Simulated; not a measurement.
# Ni2Ca6N6Sn, a composed functional: a self-consistent calculation at fixed positions

Program: an electronic-structure code (development build), plane waves with its own PAW datasets. The cell is a known structure type with other elements put in, at an estimated volume. It was generated, and needn't be a real material.

## Input

Lengths are in Å, energies in eV and positions fractional. Keys for the starting density, mixing and convergence are left out.

```yaml
crystal:
  lattice:
    - [4.60906209, 2.66104528, 3.17676986]
    - [-4.60906209, 2.66104528, 3.17676986]
    - [0.0, -5.32207943, 3.17676986]
  atoms:
    - { symbol: Ni, position: [0.37701, 0.37701, 0.37701] }
    - { symbol: Ni, position: [0.62299, 0.62299, 0.62299] }
    - { symbol: Ca, position: [0.2045, 0.35709, 0.89291] }
    - { symbol: Ca, position: [0.89291, 0.2045, 0.35709] }
    - { symbol: Ca, position: [0.35709, 0.89291, 0.2045] }
    - { symbol: Ca, position: [0.7955, 0.64291, 0.10709] }
    - { symbol: Ca, position: [0.10709, 0.7955, 0.64291] }
    - { symbol: Ca, position: [0.64291, 0.10709, 0.7955] }
    - { symbol: "N", position: [0.5355, 0.2818, 0.1568] }
    - { symbol: "N", position: [0.1568, 0.5355, 0.2818] }
    - { symbol: "N", position: [0.2818, 0.1568, 0.5355] }
    - { symbol: "N", position: [0.4645, 0.7182, 0.8432] }
    - { symbol: "N", position: [0.8432, 0.4645, 0.7182] }
    - { symbol: "N", position: [0.7182, 0.8432, 0.4645] }
    - { symbol: Sn, position: [0.0, 0.0, 0.0] }
kpoints:
  mp_grid: { grid: [3, 3, 3], shift: [0.5, 0.5, 0.5] }
magnetization:
  spin_polarized: false
scf:
  occupations: { method: fermi_dirac, width: 0.0105 }
  lower_state_search: "off"
hamiltonian:
  pseudopotentials: { kind: paw }
  xc:
    exchange: { pbe: { weight: 1.0, kappa: 0.766, mu: 0.2101 } }
    correlation: { pbe: { weight: 1.0, beta: 0.0611 } }
basis:
  ecutwfc: 420
```

## Result

- Free energy: -30882.3804 eV per cell, -2058.8254 eV per atom (its zero depends on the PAW datasets)
- Energy extrapolated to zero smearing: -30882.3772 eV per cell
- Valence electrons: 140
- k-points at the start of the run: 6
- Spin: not polarised

Electrons near each atom are the smooth valence density's integral over a sphere (radii in Å: Ni 1.38, Ca 1.40, N 1.02, Sn 1.40). The spheres may overlap, only waves up to 11 Å⁻¹ are summed, and the values aren't ionic charges.

| Atom | Electrons |
|---|---|
| Ni 1 | 18.43 |
| Ni 2 | 18.43 |
| Ca 3 | 8.64 |
| Ca 4 | 8.64 |
| Ca 5 | 8.64 |
| Ca 6 | 8.64 |
| Ca 7 | 8.64 |
| Ca 8 | 8.64 |
| N 9 | 4.69 |
| N 10 | 4.69 |
| N 11 | 4.69 |
| N 12 | 4.69 |
| N 13 | 4.69 |
| N 14 | 4.69 |
| Sn 15 | 12.81 |

Long-wave Fourier components of the smooth valence density, as its integral over the cell times exp(-iG·r), in electrons:

| h k l | d, Å | Re | Im |
|---|---|---|---|
| 0 1 0 | 6.120 | -10.0 | 0.00 |
| 1 0 0 | 6.120 | -10.0 | 0.00 |
| 0 0 1 | 6.120 | -10.0 | 0.00 |
| 0 1 -1 | 4.609 | 30.3 | 0.00 |
| 1 0 -1 | 4.609 | 30.3 | 0.00 |
| 1 -1 0 | 4.609 | 30.3 | 0.00 |
| 1 1 0 | 4.092 | 2.28 | 0.00 |
| 0 1 1 | 4.092 | 2.28 | 0.00 |
| 1 0 1 | 4.092 | 2.28 | 0.00 |
| 1 1 -1 | 3.682 | -10.5 | 0.00 |
| 1 -1 1 | 3.682 | -10.5 | 0.00 |
| 1 -1 -1 | 3.682 | -10.5 | 0.00 |
| 1 1 1 | 3.177 | 14.6 | 0.00 |
| 0 2 0 | 3.060 | -3.47 | 0.00 |

This state isn't known to be the ground state.
